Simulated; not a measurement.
# O5Li5Bi, r2SCAN: a self-consistent calculation at fixed positions

Program: an electronic-structure code (development build), plane waves with its own PAW datasets. The cell is a known structure type with other elements put in, at an estimated volume, with no exact symmetry. It was generated, and needn't be a real material.

## Input

Lengths are in Å, energies in eV and positions fractional. Keys for the starting density, mixing and convergence are left out.

```yaml
crystal:
  lattice:
    - [0.00335628, 4.29804594, 0.01815314]
    - [5.18275865, -2.14499198, -0.03234123]
    - [2.08883516, -0.02290651, -5.73868066]
  atoms:
    - { symbol: O, position: [0.513777, 0.963781, 0.900592] }
    - { symbol: O, position: [0.85766, 0.697575, 0.272009] }
    - { symbol: Li, position: [0.339168, 0.605517, 0.376318] }
    - { symbol: Bi, position: [0.964983, 0.008776, 0.018737] }
    - { symbol: Li, position: [0.711099, 0.442306, 0.666844] }
    - { symbol: O, position: [0.113784, 0.263387, 0.670494] }
    - { symbol: Li, position: [0.972376, 0.932917, 0.447651] }
    - { symbol: Li, position: [0.59072, 0.30048, 0.166941] }
    - { symbol: O, position: [0.903781, 0.677682, 0.805243] }
    - { symbol: O, position: [0.12798, 0.303421, 0.176613] }
    - { symbol: Li, position: [0.346728, 0.566465, 0.869228] }
kpoints:
  mp_grid: { grid: [5, 4, 3], shift: [0.0, 0.0, 0.0] }
magnetization:
  spin_polarized: false
scf:
  occupations: { method: tetrahedron }
  lower_state_search: "off"
hamiltonian:
  pseudopotentials: { kind: paw }
  xc: r2scan
basis:
  ecutwfc: 500
```

## Result

- Free energy: -16280.5216 eV per cell, -1480.0474 eV per atom (its zero depends on the PAW datasets)
- Valence electrons: 60
- k-points at the start of the run: 31
- Spin: not polarised

Electrons near each atom are the smooth valence density's integral over a sphere (radii in Å: O 0.95, Li 1.40, Bi 1.40). The spheres may overlap, only waves up to 11 Å⁻¹ are summed, and the values aren't ionic charges.

| Atom | Electrons |
|---|---|
| O 1 | 5.62 |
| O 2 | 5.84 |
| Li 3 | 2.79 |
| Bi 4 | 13.47 |
| Li 5 | 3.52 |
| O 6 | 5.62 |
| Li 7 | 3.38 |
| Li 8 | 2.82 |
| O 9 | 5.61 |
| O 10 | 5.69 |
| Li 11 | 3.25 |

Long-wave Fourier components of the smooth valence density, as the integral over the cell of the density times exp(-iG·r), in electrons:

| h k l | d, Å | Re | Im |
|---|---|---|---|
| 0 0 1 | 5.729 | 15.2 | 1.20 |
| 0 1 0 | 4.864 | 5.09 | 0.42 |
| 0 1 1 | 4.570 | 11.6 | 0.24 |
| 1 0 0 | 3.938 | 17.2 | 2.50 |
| 1 -1 0 | 3.925 | 15.1 | 2.99 |
| 1 -1 -1 | 3.487 | 2.27 | 8.26 |
| 1 0 1 | 3.466 | 2.84 | -0.72 |
| 0 1 -1 | 3.201 | 10.3 | -0.49 |
| 1 0 -1 | 3.061 | 2.05 | 4.24 |
| 1 -1 1 | 3.036 | 2.10 | -2.06 |
| 0 1 2 | 2.956 | -0.96 | 1.37 |
| 0 0 2 | 2.865 | -4.69 | 0.64 |
| 1 -2 -1 | 2.650 | 6.89 | 7.63 |
| 1 1 1 | 2.649 | 4.17 | -0.67 |

This state isn't known to be the ground state.
